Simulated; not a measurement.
# P8Al6, r2SCAN: a self-consistent calculation at fixed positions

Program: an electronic-structure code (development build), plane waves with its own PAW datasets. The cell is a known structure type with other elements put in, at an estimated volume. It was generated, and needn't be a real material.

## Input

Lengths are in Å, energies in eV and positions fractional. Keys for the starting density, mixing and convergence are left out.

```yaml
crystal:
  lattice:
    - [-3.80679, 3.80679, 3.80679]
    - [3.80679, -3.80679, 3.80679]
    - [3.80679, 3.80679, -3.80679]
  atoms:
    - { symbol: P, position: [0.166, 0.166, 0.166] }
    - { symbol: P, position: [0.834, 0.5, 0.0] }
    - { symbol: P, position: [0.5, 0.0, 0.334] }
    - { symbol: P, position: [0.0, 0.834, 0.5] }
    - { symbol: P, position: [0.334, 0.5, 0.0] }
    - { symbol: P, position: [0.666, 0.666, 0.666] }
    - { symbol: P, position: [0.0, 0.334, 0.5] }
    - { symbol: P, position: [0.5, 0.0, 0.834] }
    - { symbol: Al, position: [0.25, 0.625, 0.375] }
    - { symbol: Al, position: [0.375, 0.25, 0.625] }
    - { symbol: Al, position: [0.75, 0.875, 0.125] }
    - { symbol: Al, position: [0.125, 0.75, 0.875] }
    - { symbol: Al, position: [0.625, 0.375, 0.25] }
    - { symbol: Al, position: [0.875, 0.125, 0.75] }
kpoints:
  mp_grid: { grid: [4, 4, 4], shift: [0.0, 0.0, 0.0] }
magnetization:
  spin_polarized: false
scf:
  occupations: { method: cold, width: 0.0855 }
  lower_state_search: "off"
hamiltonian:
  pseudopotentials: { kind: paw }
  xc: r2scan
basis:
  ecutwfc: 500
```

## Result

- Free energy: -9312.9235 eV per cell, -665.2088 eV per atom (its zero depends on the PAW datasets)
- Energy extrapolated to zero smearing: -9312.9255 eV per cell
- Valence electrons: 58
- k-points at the start of the run: 8
- Spin: not polarised

Electrons near each atom are the smooth valence density's integral over a sphere (radii in Å: P 1.39, Al 1.40). The spheres may overlap, only waves up to 11 Å⁻¹ are summed, and the values aren't ionic charges.

| Atom | Electrons |
|---|---|
| P 1 | 4.53 |
| P 2 | 4.53 |
| P 3 | 4.53 |
| P 4 | 4.53 |
| P 5 | 4.53 |
| P 6 | 4.53 |
| P 7 | 4.53 |
| P 8 | 4.53 |
| Al 9 | 2.11 |
| Al 10 | 2.11 |
| Al 11 | 2.11 |
| Al 12 | 2.11 |
| Al 13 | 2.11 |
| Al 14 | 2.11 |

Long-wave Fourier components of the smooth valence density, as its integral over the cell times exp(-iG·r), in electrons:

| h k l | d, Å | Re | Im |
|---|---|---|---|
| 0 2 -1 | 3.108 | 4.61 | -1.82 |
| 1 0 1 | 3.108 | -4.61 | -1.82 |
| 1 1 0 | 3.108 | -4.61 | -1.82 |
| 1 1 -2 | 3.108 | 4.61 | 1.82 |
| 2 0 -1 | 3.108 | -4.61 | 1.82 |
| 2 -1 0 | 3.108 | 4.61 | -1.82 |
| 0 1 1 | 3.108 | -4.61 | -1.82 |
| 0 1 -2 | 3.108 | -4.61 | -1.82 |
| 1 0 -2 | 3.108 | 4.61 | 1.82 |
| 1 -2 0 | 3.108 | -4.61 | -1.82 |
| 1 -2 1 | 3.108 | 4.61 | 1.82 |
| 2 -1 -1 | 3.108 | 4.61 | -1.82 |
| 2 0 0 | 2.692 | 2.35 | 0.00 |
| 0 0 2 | 2.692 | 2.35 | 0.00 |

This state isn't known to be the ground state.
